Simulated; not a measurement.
# Ge5Ho5Au5, a composed functional: a self-consistent calculation at fixed positions

Program: an electronic-structure code (development build), plane waves with its own PAW datasets. The cell is a slab in vacuum. It was generated, and needn't be a real material.

## Input

Lengths are in Å, energies in eV and positions fractional. Keys for the starting density, mixing and convergence are left out.

```yaml
crystal:
  lattice:
    - [4.512363, 0.0, 0.0]
    - [-0.343837, -6.26855, 0.0]
    - [0.0, 0.0, 26.3045879]
  atoms:
    - { symbol: Ge, position: [0.251229, 0.242009, 0.32931334] }
    - { symbol: Ge, position: [0.795941, 0.735419, 0.4112125] }
    - { symbol: Ge, position: [0.246715, 0.20546, 0.49630102] }
    - { symbol: Ge, position: [0.777781, 0.655014, 0.58238918] }
    - { symbol: Ge, position: [0.279607, 0.131384, 0.67686245] }
    - { symbol: Ho, position: [0.299667, 0.750861, 0.32724555] }
    - { symbol: Ho, position: [0.739565, 0.204191, 0.40927822] }
    - { symbol: Ho, position: [0.280969, 0.680168, 0.49854329] }
    - { symbol: Ho, position: [0.752728, 0.18213, 0.58727872] }
    - { symbol: Ho, position: [0.265928, 0.630105, 0.67188034] }
    - { symbol: Au, position: [0.729707, 0.491684, 0.32313755] }
    - { symbol: Au, position: [0.263706, 0.97796, 0.41304886] }
    - { symbol: Au, position: [0.7851, 0.454303, 0.49434983] }
    - { symbol: Au, position: [0.303394, 0.918268, 0.58367187] }
    - { symbol: Au, position: [0.784581, 0.385729, 0.67101601] }
kpoints:
  mp_grid: { grid: [4, 3, 1], shift: [0.0, 0.0, 0.0] }
magnetization:
  spin_polarized: false
scf:
  occupations: { method: fermi_dirac }
  lower_state_search: "off"
hamiltonian:
  pseudopotentials: { kind: paw }
  xc: { exchange: { pbe: 0.73, rpw86: 0.27 }, correlation: lyp }
efield:
  axis: 3
  dipole_correction: true
basis:
  ecutwfc: 420
```

## Result

- Free energy: -143930.8837 eV per cell, -9595.3922 eV per atom (its zero depends on the PAW datasets)
- Energy extrapolated to zero smearing: -143929.2054 eV per cell
- Valence electrons: 270
- k-points at the start of the run: 7
- Spin: not polarised

Electrons near each atom are the smooth valence density's integral over a sphere (radii in Å: Ge 1.40, Ho 1.40, Au 1.40). The spheres may overlap, only waves up to 11 Å⁻¹ are summed, and the values aren't ionic charges.

| Atom | Electrons |
|---|---|
| Ge 1 | 12.86 |
| Ge 2 | 12.99 |
| Ge 3 | 12.97 |
| Ge 4 | 12.96 |
| Ge 5 | 12.78 |
| Ho 6 | 19.12 |
| Ho 7 | 19.23 |
| Ho 8 | 19.21 |
| Ho 9 | 19.19 |
| Ho 10 | 19.06 |
| Au 11 | 17.97 |
| Au 12 | 18.26 |
| Au 13 | 18.17 |
| Au 14 | 18.07 |
| Au 15 | 18.05 |

Long-wave Fourier components of the smooth valence density, as its integral over the cell times exp(-iG·r), in electrons:

| h k l | d, Å | Re | Im |
|---|---|---|---|
| 0 0 1 | 26.305 | -195 | -2.50 |
| 0 0 2 | 13.152 | 41.1 | 3.29 |
| 0 0 3 | 8.768 | 56.6 | -2.37 |
| 0 0 4 | 6.576 | -41.3 | 1.06 |
| 0 1 0 | 6.269 | -17.4 | -3.33 |
| 0 1 1 | 6.098 | 13.1 | -1.13 |
| 0 1 -1 | 6.098 | -2.99 | 3.93 |
| 0 1 2 | 5.659 | 9.39 | 7.67 |
| 0 1 -2 | 5.659 | 18.9 | -3.17 |
| 0 0 5 | 5.261 | -22.8 | -0.29 |
| 0 1 3 | 5.099 | -16.5 | -10.2 |
| 0 1 -3 | 5.099 | -1.56 | 2.25 |
| 0 1 4 | 4.537 | -11.1 | 4.94 |
| 0 1 -4 | 4.537 | -41.8 | 0.35 |

This state isn't known to be the ground state.
